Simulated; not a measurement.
# RuCl, PBE with spin-orbit coupling: a self-consistent calculation at fixed positions

Program: an electronic-structure code (development build), plane waves with its own PAW datasets. The cell is a known structure type with other elements put in, then strained and with its atoms displaced. It was generated, and needn't be a real material.

## Input

Lengths are in Å, energies in eV and positions fractional. Keys for the starting density, mixing and convergence are left out.

```yaml
crystal:
  lattice:
    - [3.538337, -0.004674, 0.054273]
    - [-0.004674, 3.520591, -0.042471]
    - [0.054273, -0.042471, 3.418704]
  atoms:
    - { symbol: Ru, position: [0.023474, 0.006476, 0.987455], spin: 2, spin_axis: [0.99988, -0.00132, 0.01534] }
    - { symbol: Cl, position: [0.461927, 0.482898, 0.461132] }
kpoints:
  mp_grid: { grid: [5, 5, 5], shift: [0.0, 0.0, 0.0] }
magnetization:
  noncollinear: true
  spin_orbit: true
scf:
  occupations: { method: fermi_dirac }
hamiltonian:
  pseudopotentials: { kind: paw_fr }
  xc: pbe
basis:
  ecutwfc: 420
```

## Result

- Free energy: -6957.3498 eV per cell, -3478.6749 eV per atom (its zero depends on the PAW datasets)
- Energy extrapolated to zero smearing: -6957.3017 eV per cell
- Valence electrons: 23
- k-points at the start of the run: 125
- Spin: spinor wavefunctions
- Total spin moment of the cell: about (0.6, 2.0, 2.2) μB

Electrons near each atom are the smooth valence density's integral over a sphere (radii in Å: Ru 1.40, Cl 1.28). The spheres may overlap, only waves up to 11 Å⁻¹ are summed, and the values aren't ionic charges. The spin moments are the program's own, under a smooth weight round each atom that overlaps its neighbours', so an atom can show some of a neighbour's spin and they needn't add up to the total.

| Atom | Electrons | Spin moment (x, y, z), μB |
|---|---|---|
| Ru 1 | 14.45 | 0.42, 1.51, 1.61 |
| Cl 2 | 6.13 | 0.04, 0.13, 0.13 |

Long-wave Fourier components of the smooth valence density, as its integral over the cell times exp(-iG·r), in electrons:

| h k l | d, Å | Re | Im |
|---|---|---|---|
| 1 0 0 | 3.537 | 6.68 | -2.62 |
| 0 1 0 | 3.520 | 6.69 | -0.90 |
| 0 0 1 | 3.417 | 6.65 | -0.15 |
| 1 -1 0 | 2.498 | 10.4 | -0.52 |
| 1 0 1 | 2.497 | 10.2 | 0.61 |
| 1 1 0 | 2.492 | 10.2 | -0.65 |
| 0 1 -1 | 2.482 | 10.3 | -1.29 |
| 0 1 1 | 2.422 | 9.93 | 1.10 |
| 1 0 -1 | 2.420 | 9.86 | -1.75 |
| 1 -1 1 | 2.055 | 4.75 | -0.72 |
| 1 1 1 | 2.018 | 4.76 | -1.44 |
| 1 1 -1 | 2.009 | 4.33 | -1.71 |
| 1 -1 -1 | 1.980 | 4.37 | -0.92 |
| 2 0 0 | 1.768 | 5.29 | -1.01 |

This state isn't known to be the ground state.
